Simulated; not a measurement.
# Ba2CoO6W, r2SCAN +U: a self-consistent calculation at fixed positions

Program: an electronic-structure code (development build), plane waves with its own PAW datasets. The cell is strained, with displaced atoms. It was generated, and needn't be a real material.

## Input

Lengths are in Å, energies in eV and positions fractional. Keys for the starting density, mixing and convergence are left out.

```yaml
crystal:
  lattice:
    - [-0.045576, 4.058698, 4.066089]
    - [4.021845, -0.050758, 4.071271]
    - [3.94466, 3.986695, 0.026427]
  atoms:
    - { symbol: Ba, position: [0.261447, 0.19266, 0.266193] }
    - { symbol: Ba, position: [0.767592, 0.717135, 0.76512] }
    - { symbol: Co, position: [0.970141, 0.009401, 0.021914] }
    - { symbol: O, position: [0.771349, 0.267781, 0.239973] }
    - { symbol: O, position: [0.195277, 0.763802, 0.285194] }
    - { symbol: O, position: [0.269379, 0.775634, 0.68008] }
    - { symbol: O, position: [0.734712, 0.249438, 0.728896] }
    - { symbol: O, position: [0.282215, 0.263634, 0.707101] }
    - { symbol: O, position: [0.68341, 0.753914, 0.260378] }
    - { symbol: W, position: [0.481408, 0.498278, 0.502258] }
kpoints:
  mp_grid: { grid: [4, 4, 4], shift: [0.0, 0.5, 0.0] }
magnetization:
  spin_polarized: true
scf:
  occupations: { method: fermi_dirac, width: 0.0263 }
hamiltonian:
  pseudopotentials: { kind: paw }
  xc: r2scan
  hubbard:
    projectors: all-electron-ortho-atomic
    sites:
      - { species: Co, l: d, u_eff: 2.55 }
      - { species: W, l: d, u_eff: 0.64 }
basis:
  ecutwfc: 500
```

## Result

- Free energy: -30876.6157 eV per cell, -3087.6616 eV per atom (its zero depends on the PAW datasets)
- Energy extrapolated to zero smearing: -30876.6157 eV per cell
- Valence electrons: 87
- k-points at the start of the run: 32
- Spin: collinear
- Total spin moment of the cell: about 3.0 μB

Electrons near each atom are the smooth valence density's integral over a sphere (radii in Å: Ba 1.40, Co 1.39, O 0.95, W 1.40). The spheres may overlap, only waves up to 11 Å⁻¹ are summed, and the values aren't ionic charges. The spin moments are the program's own, from other spheres that don't overlap.

| Atom | Electrons | Spin moment, μB |
|---|---|---|
| Ba 1 | 7.49 | 0.00 |
| Ba 2 | 7.43 | 0.00 |
| Co 3 | 16.43 | 2.53 |
| O 4 | 5.80 | 0.05 |
| O 5 | 5.78 | 0.04 |
| O 6 | 5.83 | 0.02 |
| O 7 | 5.76 | 0.03 |
| O 8 | 5.87 | 0.02 |
| O 9 | 5.85 | 0.04 |
| W 10 | 13.81 | 0.01 |

Long-wave Fourier components of the smooth valence density, as its integral over the cell times exp(-iG·r), in electrons:

| h k l | d, Å | Re | Im |
|---|---|---|---|
| 0 1 0 | 4.712 | 5.76 | -0.72 |
| 1 0 0 | 4.704 | 2.59 | 1.48 |
| 1 1 1 | 4.633 | -1.33 | -1.75 |
| 0 0 1 | 4.593 | -1.33 | -2.57 |
| 1 1 0 | 4.055 | 23.2 | -0.47 |
| 1 0 1 | 4.047 | 22.6 | 5.24 |
| 0 1 1 | 4.005 | 22.8 | -6.28 |
| 1 -1 0 | 2.891 | 15.6 | 0.42 |
| 2 1 1 | 2.872 | 17.6 | -2.65 |
| 1 2 1 | 2.861 | 16.0 | 3.51 |
| 0 1 -1 | 2.857 | 15.3 | 1.52 |
| 1 0 -1 | 2.838 | 16.5 | 10.2 |
| 1 1 2 | 2.804 | 16.6 | -1.60 |
| 2 0 1 | 2.461 | 2.98 | 0.21 |

This state isn't known to be the ground state.
